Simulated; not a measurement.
# PbTiO3, B3LYP: a self-consistent calculation at fixed positions

Program: an electronic-structure code (development build), plane waves with its own PAW datasets. The cell is strained, with displaced atoms. It was generated, and needn't be a real material.

## Input

Lengths are in Å, energies in eV and positions fractional. Keys for the starting density, mixing and convergence are left out.

```yaml
crystal:
  lattice:
    - [3.89345, 0.008643, -0.042575]
    - [0.008643, 4.115429, 0.017441]
    - [-0.042575, 0.017441, 3.891415]
  atoms:
    - { symbol: Pb, position: [0.020053, 0.994274, 0.954232] }
    - { symbol: Ti, position: [0.488883, 0.491335, 0.476959] }
    - { symbol: O, position: [0.030642, 0.536061, 0.50283] }
    - { symbol: O, position: [0.47092, 0.014927, 0.479] }
    - { symbol: O, position: [0.519557, 0.46155, 0.973235] }
kpoints:
  mp_grid: { grid: [2, 2, 2], shift: [0, 0, 0] }
magnetization:
  spin_polarized: true
scf:
  occupations: { method: fermi_dirac }
hamiltonian:
  pseudopotentials: { kind: paw }
  xc: b3lyp
basis:
  ecutwfc: 420
```

## Result

The hybrid ran on the mesh above. Its free energy and density were then corrected to a 5×5×5 mesh, by adding the change that a BLYP run showed between the two meshes.

- Free energy: -16138.9463 eV per cell, -3227.7893 eV per atom (its zero depends on the PAW datasets)
- Valence electrons: 44
- k-points at the start of the run: 8
- Spin: collinear, with every site's spin moment under 0.01 μB

Electrons near each atom are the smooth valence density's integral over a sphere (radii in Å: Pb 1.40, Ti 1.40, O 0.95). The spheres may overlap, only waves up to 11 Å⁻¹ are summed, and the values aren't ionic charges.

| Atom | Electrons |
|---|---|
| Pb 1 | 11.78 |
| Ti 2 | 11.89 |
| O 3 | 5.78 |
| O 4 | 5.71 |
| O 5 | 5.76 |

Long-wave Fourier components of the smooth valence density, as the integral over the cell of the density times exp(-iG·r), in electrons:

| h k l | d, Å | Re | Im |
|---|---|---|---|
| 0 1 0 | 4.115 | -4.07 | -0.72 |
| 1 0 0 | 3.893 | -4.38 | -3.06 |
| 0 0 1 | 3.891 | -4.64 | 1.67 |
| 0 1 1 | 2.840 | 9.17 | 0.60 |
| 1 1 0 | 2.834 | 9.72 | 2.19 |
| 1 -1 0 | 2.822 | 9.17 | -3.90 |
| 0 1 -1 | 2.815 | 9.14 | -2.56 |
| 1 0 -1 | 2.783 | 8.89 | -0.98 |
| 1 0 1 | 2.722 | 8.67 | 4.52 |
| 1 -1 -1 | 2.308 | 9.78 | -2.78 |
| 1 1 -1 | 2.302 | 10.1 | -3.67 |
| 1 1 1 | 2.280 | 10.1 | -0.18 |
| 1 -1 1 | 2.261 | 10.2 | 0.56 |
| 0 2 0 | 2.058 | 18.3 | 0.34 |

This state isn't known to be the ground state. A hybrid can settle in a wrong state on a partly filled d or f shell, so these values are doubtful.
